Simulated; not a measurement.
# Sn4Ca8, a composed functional: a self-consistent calculation at fixed positions

Program: an electronic-structure code (development build), plane waves with its own PAW datasets. The cell is a known structure type with other elements put in, at an estimated volume, with no exact symmetry. It was generated, and needn't be a real material.

## Input

Lengths are in Å, energies in eV and positions fractional. Keys for the starting density, mixing and convergence are left out.

```yaml
crystal:
  lattice:
    - [8.31909772, -0.06860115, -0.00872367]
    - [-0.04210142, 5.02853635, -0.0227682]
    - [-0.01003252, -0.04266738, 9.38750927]
  atoms:
    - { symbol: Sn, position: [0.258688, 0.269168, 0.390505] }
    - { symbol: Sn, position: [0.233343, 0.753528, 0.888044] }
    - { symbol: Sn, position: [0.763657, 0.235005, 0.118414] }
    - { symbol: Sn, position: [0.734453, 0.746401, 0.615674] }
    - { symbol: Ca, position: [0.154112, 0.231955, 0.068273] }
    - { symbol: Ca, position: [0.350452, 0.757028, 0.572793] }
    - { symbol: Ca, position: [0.648638, 0.247139, 0.427256] }
    - { symbol: Ca, position: [0.853292, 0.728018, 0.923987] }
    - { symbol: Ca, position: [0.009217, 0.269674, 0.681544] }
    - { symbol: Ca, position: [0.485368, 0.761639, 0.184153] }
    - { symbol: Ca, position: [0.51966, 0.250508, 0.819541] }
    - { symbol: Ca, position: [0.980742, 0.759318, 0.318508] }
kpoints:
  mp_grid: { grid: [2, 4, 2], shift: [0.5, 0.5, 0.0] }
magnetization:
  spin_polarized: false
scf:
  occupations: { method: methfessel_paxton, width: 0.042 }
  lower_state_search: "off"
hamiltonian:
  pseudopotentials: { kind: paw }
  xc: { exchange: r2scan, correlation: pbe }
basis:
  ecutwfc: 500
```

## Result

- Free energy: -38735.9880 eV per cell, -3227.9990 eV per atom (its zero depends on the PAW datasets)
- Energy extrapolated to zero smearing: -38735.9880 eV per cell
- Valence electrons: 136
- k-points at the start of the run: 8
- Spin: not polarised

Electrons near each atom are the smooth valence density's integral over a sphere (radii in Å: Sn 1.40, Ca 1.40). The spheres may overlap, only waves up to 11 Å⁻¹ are summed, and the values aren't ionic charges.

| Atom | Electrons |
|---|---|
| Sn 1 | 12.33 |
| Sn 2 | 12.35 |
| Sn 3 | 12.33 |
| Sn 4 | 12.35 |
| Ca 5 | 8.42 |
| Ca 6 | 8.42 |
| Ca 7 | 8.42 |
| Ca 8 | 8.42 |
| Ca 9 | 8.29 |
| Ca 10 | 8.28 |
| Ca 11 | 8.28 |
| Ca 12 | 8.28 |

Long-wave Fourier components of the smooth valence density, as its integral over the cell times exp(-iG·r), in electrons:

| h k l | d, Å | Re | Im |
|---|---|---|---|
| 0 0 1 | 9.387 | -0.34 | 0.30 |
| 1 0 0 | 8.318 | 0.40 | 0.53 |
| 1 0 -1 | 6.233 | 7.10 | -0.64 |
| 1 0 1 | 6.219 | 7.15 | -0.12 |
| 0 1 0 | 5.028 | 0.02 | 0.13 |
| 0 0 2 | 4.694 | 5.04 | 0.43 |
| 0 1 -1 | 4.449 | 16.9 | 2.47 |
| 0 1 1 | 4.415 | -12.9 | -2.07 |
| 1 -1 0 | 4.335 | -1.43 | 0.23 |
| 1 1 0 | 4.272 | -0.86 | 0.31 |
| 2 0 0 | 4.159 | -22.7 | -0.68 |
| 1 0 -2 | 4.092 | -21.2 | -3.43 |
| 1 0 2 | 4.084 | 21.3 | -1.75 |
| 1 -1 1 | 3.946 | -9.76 | -3.13 |

This state isn't known to be the ground state.
